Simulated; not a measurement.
# Mo2, PBE: a self-consistent calculation at fixed positions

Program: an electronic-structure code (development build), plane waves with its own PAW datasets. The cell matches entry 1534907 of the Crystallography Open Database, at 1.005 times its volume per atom.

## Input

Lengths are in Å, energies in eV and positions fractional. Keys for the starting density, mixing and convergence are left out.

```yaml
crystal:
  lattice:
    - [0.0, 4.03613562, 4.03613562]
    - [2.01806781, 0.0, 2.01806781]
    - [2.01806781, 2.01806781, 0.0]
  atoms:
    - { symbol: Mo, position: [0.0, 0.0, 0.0] }
    - { symbol: Mo, position: [0.5, 0.0, 0.0] }
kpoints:
  mp_grid: { grid: [4, 8, 8], shift: [0.0, 0.0, 0.0] }
magnetization:
  spin_polarized: false
scf:
  occupations: { method: gaussian, width: 0.2388 }
hamiltonian:
  pseudopotentials: { kind: paw }
  xc: pbe
basis:
  ecutwfc: 420
```

## Result

- Free energy: -9911.1996 eV per cell, -4955.5998 eV per atom (its zero depends on the PAW datasets)
- Energy extrapolated to zero smearing: -9911.1527 eV per cell
- Valence electrons: 28
- k-points at the start of the run: 35
- Spin: not polarised

Electrons near each atom are the smooth valence density's integral over a sphere (radii in Å: Mo 1.40). The spheres may overlap, only waves up to 11 Å⁻¹ are summed, and the values aren't ionic charges.

| Atom | Electrons |
|---|---|
| Mo 1 | 12.76 |
| Mo 2 | 12.76 |

Long-wave Fourier components of the smooth valence density, as its integral over the cell times exp(-iG·r), in electrons:

| h k l | d, Å | Re | Im |
|---|---|---|---|
| 0 0 1 | 2.330 | 11.1 | 0.00 |
| 0 1 0 | 2.330 | 11.1 | 0.00 |
| 2 0 0 | 2.330 | 11.1 | 0.00 |
| 2 1 1 | 2.330 | 11.1 | 0.00 |
| 0 1 1 | 2.018 | 8.74 | 0.00 |
| 2 0 1 | 2.018 | 8.74 | 0.00 |
| 2 1 0 | 2.018 | 8.74 | 0.00 |
| 0 1 -1 | 1.427 | 3.86 | 0.00 |
| 2 0 -1 | 1.427 | 3.86 | 0.00 |
| 2 1 2 | 1.427 | 3.86 | 0.00 |
| 2 2 1 | 1.427 | 3.86 | 0.00 |
| 2 -1 0 | 1.427 | 3.86 | 0.00 |
| 4 1 1 | 1.427 | 3.86 | 0.00 |
| 2 1 -1 | 1.217 | 1.86 | 0.00 |

This state isn't known to be the ground state.
